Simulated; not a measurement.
# Eu2Tm2Cd2S8, r2SCAN: a self-consistent calculation at fixed positions

Program: an electronic-structure code (development build), plane waves with its own PAW datasets. The cell is a known structure type with other elements put in, at an estimated volume. It was generated, and needn't be a real material.

## Input

Lengths are in Å, energies in eV and positions fractional. Keys for the starting density, mixing and convergence are left out.

```yaml
crystal:
  lattice:
    - [-10.463961, 0.0, 0.0]
    - [0.0, -5.185941, 3.277481]
    - [0.0, 5.185941, 3.277481]
  atoms:
    - { symbol: Eu, position: [0.0, 0.0, 0.0] }
    - { symbol: Eu, position: [0.5, 0.0, 0.0] }
    - { symbol: Tm, position: [0.75, 0.72854, 0.29418] }
    - { symbol: Tm, position: [0.25, 0.29418, 0.72854] }
    - { symbol: Cd, position: [0.75, 0.38368, 0.72398] }
    - { symbol: Cd, position: [0.25, 0.72398, 0.38368] }
    - { symbol: S, position: [0.92186, 0.52966, 0.07354] }
    - { symbol: S, position: [0.07814, 0.07354, 0.52966] }
    - { symbol: S, position: [0.57814, 0.52966, 0.07354] }
    - { symbol: S, position: [0.42186, 0.07354, 0.52966] }
    - { symbol: S, position: [0.75, 0.09744, 0.28736] }
    - { symbol: S, position: [0.25, 0.28736, 0.09744] }
    - { symbol: S, position: [0.75, 0.80899, 0.68521] }
    - { symbol: S, position: [0.25, 0.68521, 0.80899] }
kpoints:
  mp_grid: { grid: [2, 3, 3], shift: [0.5, 0.5, 0.5] }
magnetization:
  spin_polarized: false
scf:
  occupations: { method: fermi_dirac, width: 0.0279 }
  lower_state_search: standard
hamiltonian:
  pseudopotentials: { kind: paw }
  xc: r2scan
basis:
  ecutwfc: 500
```

## Result

- Free energy: -67187.1890 eV per cell, -4799.0849 eV per atom (its zero depends on the PAW datasets)
- Energy extrapolated to zero smearing: -67187.1228 eV per cell
- Valence electrons: 168
- k-points at the start of the run: 4
- Spin: not polarised

Electrons near each atom are the smooth valence density's integral over a sphere (radii in Å: Eu 1.40, Tm 1.40, Cd 1.40, S 1.32). The spheres may overlap, only waves up to 11 Å⁻¹ are summed, and the values aren't ionic charges.

| Atom | Electrons |
|---|---|
| Eu 1 | 14.43 |
| Eu 2 | 14.43 |
| Tm 3 | 21.70 |
| Tm 4 | 21.70 |
| Cd 5 | 18.65 |
| Cd 6 | 18.65 |
| S 7 | 5.45 |
| S 8 | 5.45 |
| S 9 | 5.45 |
| S 10 | 5.45 |
| S 11 | 5.50 |
| S 12 | 5.50 |
| S 13 | 5.50 |
| S 14 | 5.50 |

Long-wave Fourier components of the smooth valence density, as its integral over the cell times exp(-iG·r), in electrons:

| h k l | d, Å | Re | Im |
|---|---|---|---|
| 0 0 1 | 5.541 | 5.18 | 5.07 |
| 0 1 0 | 5.541 | 5.18 | 5.07 |
| 2 0 0 | 5.232 | -55.5 | 0.00 |
| 0 1 -1 | 5.186 | -35.9 | 0.00 |
| 1 0 1 | 4.897 | 14.6 | 6.95 |
| 1 0 -1 | 4.897 | -14.6 | 6.95 |
| 1 1 0 | 4.897 | -14.6 | -6.95 |
| 1 -1 0 | 4.897 | 14.6 | -6.95 |
| 1 1 -1 | 4.647 | -12.4 | 0.00 |
| 1 -1 1 | 4.647 | 12.4 | 0.00 |
| 2 0 1 | 3.804 | 41.4 | -7.61 |
| 2 0 -1 | 3.804 | 41.4 | 7.61 |
| 2 1 0 | 3.804 | 41.4 | -7.61 |
| 2 -1 0 | 3.804 | 41.4 | 7.61 |

This state isn't known to be the ground state.
